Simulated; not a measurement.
# P3Ag3Ca3, PBEsol: a self-consistent calculation at fixed positions

Program: an electronic-structure code (development build), plane waves with its own PAW datasets. The cell matches entry 7209300 of the Crystallography Open Database, at 1.008 times its volume per atom.

## Input

Lengths are in Å, energies in eV and positions fractional. Keys for the starting density, mixing and convergence are left out.

```yaml
crystal:
  lattice:
    - [7.064667, 0.0, 0.0]
    - [-3.532333, 6.118182, 0.0]
    - [0.0, 0.0, 4.185652]
  atoms:
    - { symbol: P, position: [0.3333, 0.6667, 0.0] }
    - { symbol: P, position: [0.6667, 0.3333, 0.0] }
    - { symbol: Ag, position: [0.2505, 0.0, 0.0] }
    - { symbol: Ag, position: [0.7495, 0.7495, 0.0] }
    - { symbol: Ag, position: [0.0, 0.2505, 0.0] }
    - { symbol: Ca, position: [0.5871, 0.0, 0.5] }
    - { symbol: Ca, position: [0.4129, 0.4129, 0.5] }
    - { symbol: Ca, position: [0.0, 0.5871, 0.5] }
    - { symbol: P, position: [0.0, 0.0, 0.5] }
kpoints:
  mp_grid: { grid: [3, 3, 4], shift: [0.0, 0.0, 0.5] }
magnetization:
  spin_polarized: false
scf:
  occupations: { method: fermi_dirac }
  lower_state_search: "off"
hamiltonian:
  pseudopotentials: { kind: paw }
  xc: pbesol
basis:
  ecutwfc: 420
```

## Result

- Free energy: -30175.3386 eV per cell, -3352.8154 eV per atom (its zero depends on the PAW datasets)
- Energy extrapolated to zero smearing: -30175.3381 eV per cell
- Valence electrons: 102
- k-points at the start of the run: 8
- Spin: not polarised

Electrons near each atom are the smooth valence density's integral over a sphere (radii in Å: P 1.39, Ag 1.40, Ca 1.40). The spheres may overlap, only waves up to 11 Å⁻¹ are summed, and the values aren't ionic charges.

| Atom | Electrons |
|---|---|
| P 1 | 4.47 |
| P 2 | 4.47 |
| Ag 3 | 18.09 |
| Ag 4 | 18.09 |
| Ag 5 | 18.09 |
| Ca 6 | 8.50 |
| Ca 7 | 8.50 |
| Ca 8 | 8.50 |
| P 9 | 4.44 |

Long-wave Fourier components of the smooth valence density, as its integral over the cell times exp(-iG·r), in electrons:

| h k l | d, Å | Re | Im |
|---|---|---|---|
| 0 1 0 | 6.118 | 11.0 | 0.00 |
| 1 0 0 | 6.118 | 11.0 | 0.00 |
| 1 -1 0 | 6.118 | 11.0 | 0.00 |
| 0 0 1 | 4.186 | 27.4 | 0.00 |
| 1 1 0 | 3.532 | -14.7 | -15.8 |
| 1 -2 0 | 3.532 | -14.7 | -15.8 |
| 2 -1 0 | 3.532 | -14.7 | 15.8 |
| 0 1 1 | 3.455 | 13.4 | 0.00 |
| 0 1 -1 | 3.455 | 13.4 | 0.00 |
| 1 0 1 | 3.455 | 13.4 | 0.00 |
| 1 0 -1 | 3.455 | 13.4 | 0.00 |
| 1 -1 1 | 3.455 | 13.4 | 0.00 |
| 1 -1 -1 | 3.455 | 13.4 | 0.00 |
| 0 2 0 | 3.059 | -1.98 | 0.00 |

This state isn't known to be the ground state.
